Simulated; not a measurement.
# RuNaO2, a composed functional: a self-consistent calculation at fixed positions

Program: an electronic-structure code (development build), plane waves with its own PAW datasets. The cell is strained, with displaced atoms. It was generated, and needn't be a real material.

## Input

Lengths are in Å, energies in eV and positions fractional. Keys for the starting density, mixing and convergence are left out.

```yaml
crystal:
  lattice:
    - [1.524267, 2.646944, -0.018403]
    - [-1.517617, 2.643104, -0.012394]
    - [-0.013162, -1.795731, 5.498857]
  atoms:
    - { symbol: Ru, position: [0.489913, 0.497968, 0.495718], spin: 2.0 }
    - { symbol: Na, position: [0.01385, 0.994663, 0.002519] }
    - { symbol: O, position: [0.233425, 0.227803, 0.701441] }
    - { symbol: O, position: [0.752793, 0.783174, 0.293674] }
kpoints:
  mp_grid: { grid: [7, 7, 4], shift: [0, 0, 0] }
magnetization:
  spin_polarized: true
scf:
  occupations: { method: gaussian, width: 0.0171 }
hamiltonian:
  pseudopotentials: { kind: paw }
  xc:
    exchange: pbe
    correlation: pbe
    exx: { coeff: 0.191, omega: 0.333 }
basis:
  ecutwfc: 420
```

## Result

- Free energy: -8500.5274 eV per cell, -2125.1319 eV per atom (its zero depends on the PAW datasets)
- Energy extrapolated to zero smearing: -8500.5274 eV per cell
- Valence electrons: 37
- k-points at the start of the run: 99
- Spin: collinear
- Total spin moment of the cell: about 1.0 μB

Electrons near each atom are the smooth valence density's integral over a sphere (radii in Å: Ru 1.40, Na 1.40, O 0.95). The spheres may overlap, only waves up to 11 Å⁻¹ are summed, and the values aren't ionic charges. The spin moments are the program's own, from other spheres that don't overlap.

| Atom | Electrons | Spin moment, μB |
|---|---|---|
| Ru 1 | 15.38 | 0.67 |
| Na 2 | 8.46 | 0.00 |
| O 3 | 5.72 | 0.05 |
| O 4 | 5.73 | 0.05 |

Long-wave Fourier components of the smooth valence density, as the integral over the cell of the density times exp(-iG·r), in electrons:

| h k l | d, Å | Re | Im |
|---|---|---|---|
| 0 0 1 | 5.488 | -8.66 | -0.53 |
| 0 0 2 | 2.744 | 8.09 | 0.06 |
| 1 1 -1 | 2.616 | -1.59 | -0.65 |
| 1 0 0 | 2.603 | -1.54 | -1.05 |
| 0 1 0 | 2.600 | -0.63 | 0.06 |
| 1 0 -1 | 2.521 | 6.50 | -0.36 |
| 0 1 -1 | 2.511 | 6.37 | 0.58 |
| 1 1 0 | 2.510 | 6.47 | 0.21 |
| 1 1 -2 | 2.237 | 19.2 | -0.12 |
| 0 1 1 | 2.216 | 18.7 | 0.26 |
| 1 0 1 | 2.213 | 18.9 | 0.40 |
| 1 0 -2 | 2.069 | 2.31 | -0.33 |
| 0 1 -2 | 2.059 | 1.66 | 0.45 |
| 1 1 1 | 2.050 | 2.39 | -0.93 |

This state isn't known to be the ground state.
